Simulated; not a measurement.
# Cd2Cl2O4H2Sn2Pt4, r2SCAN: a self-consistent calculation at fixed positions

Program: an electronic-structure code (development build), plane waves with its own PAW datasets. The cell is a stack of two films. It was generated, and needn't be a real material.

## Input

Lengths are in Å, energies in eV and positions fractional. Keys for the starting density, mixing and convergence are left out.

```yaml
crystal:
  lattice:
    - [4.057609, 0.05908, -0.023227]
    - [1.977638, -3.39603, 0.031189]
    - [-0.114643, -0.243949, 19.706887]
  atoms:
    - { symbol: Cd, position: [0.717425, 0.313152, 0.362951] }
    - { symbol: Cd, position: [0.014086, 0.680104, 0.133643] }
    - { symbol: Cl, position: [0.698208, 0.36462, 0.055525] }
    - { symbol: Cl, position: [0.017244, 0.693542, 0.287246] }
    - { symbol: O, position: [0.348596, 0.003085, 0.412068] }
    - { symbol: O, position: [0.384349, 0.99119, 0.178599] }
    - { symbol: H, position: [0.344154, 0.040109, 0.365876] }
    - { symbol: H, position: [0.384098, 0.000112, 0.128383] }
    - { symbol: Sn, position: [0.902641, 0.008815, 0.57413] }
    - { symbol: Sn, position: [0.947588, 0.027008, 0.821252] }
    - { symbol: O, position: [0.246322, 0.378083, 0.694261] }
    - { symbol: O, position: [0.603482, 0.637987, 0.937756] }
    - { symbol: Pt, position: [0.261767, 0.324014, 0.864071] }
    - { symbol: Pt, position: [0.599567, 0.675553, 0.624035] }
    - { symbol: Pt, position: [0.281022, 0.328893, 0.542083] }
    - { symbol: Pt, position: [0.618035, 0.629169, 0.779469] }
kpoints:
  mp_grid: { grid: [5, 5, 1], shift: [0.5, 0.5, 0.0] }
magnetization:
  spin_polarized: false
scf:
  occupations: { method: gaussian, width: 0.0336 }
  lower_state_search: "off"
hamiltonian:
  pseudopotentials: { kind: paw }
  xc: r2scan
basis:
  ecutwfc: 500
```

## Result

- Free energy: -83223.6719 eV per cell, -5201.4795 eV per atom (its zero depends on the PAW datasets)
- Energy extrapolated to zero smearing: -83223.6698 eV per cell
- Valence electrons: 180
- k-points at the start of the run: 13
- Spin: not polarised

Electrons near each atom are the smooth valence density's integral over a sphere (radii in Å: Cd 1.40, Cl 1.28, O 0.95, H 0.66, Sn 1.40, Pt 1.40). The spheres may overlap, only waves up to 11 Å⁻¹ are summed, and the values aren't ionic charges.

| Atom | Electrons |
|---|---|
| Cd 1 | 18.46 |
| Cd 2 | 18.46 |
| Cl 3 | 6.15 |
| Cl 4 | 6.19 |
| O 5 | 5.80 |
| O 6 | 5.74 |
| H 7 | 1.23 |
| H 8 | 1.04 |
| Sn 9 | 13.11 |
| Sn 10 | 13.19 |
| O 11 | 5.33 |
| O 12 | 5.27 |
| Pt 13 | 17.17 |
| Pt 14 | 17.13 |
| Pt 15 | 17.39 |
| Pt 16 | 17.28 |

Long-wave Fourier components of the smooth valence density, as its integral over the cell times exp(-iG·r), in electrons:

| h k l | d, Å | Re | Im |
|---|---|---|---|
| 0 0 1 | 19.701 | -14.9 | 25.8 |
| 0 0 2 | 9.851 | -10.9 | -3.32 |
| 0 0 3 | 6.567 | -26.2 | 3.72 |
| 0 0 4 | 4.925 | -49.5 | -39.2 |
| 0 0 5 | 3.940 | 21.4 | 28.5 |
| 1 0 0 | 3.535 | -2.79 | 5.91 |
| 1 0 -1 | 3.493 | 8.10 | 10.9 |
| 1 0 1 | 3.466 | 13.6 | -17.5 |
| 1 1 0 | 3.446 | -3.31 | -0.19 |
| 0 1 0 | 3.424 | -18.7 | -3.07 |
| 1 1 1 | 3.396 | 8.60 | -1.30 |
| 1 1 -1 | 3.393 | -20.2 | 9.19 |
| 0 1 1 | 3.387 | -5.56 | 8.63 |
| 0 1 -1 | 3.359 | -6.59 | 21.9 |

This state isn't known to be the ground state.
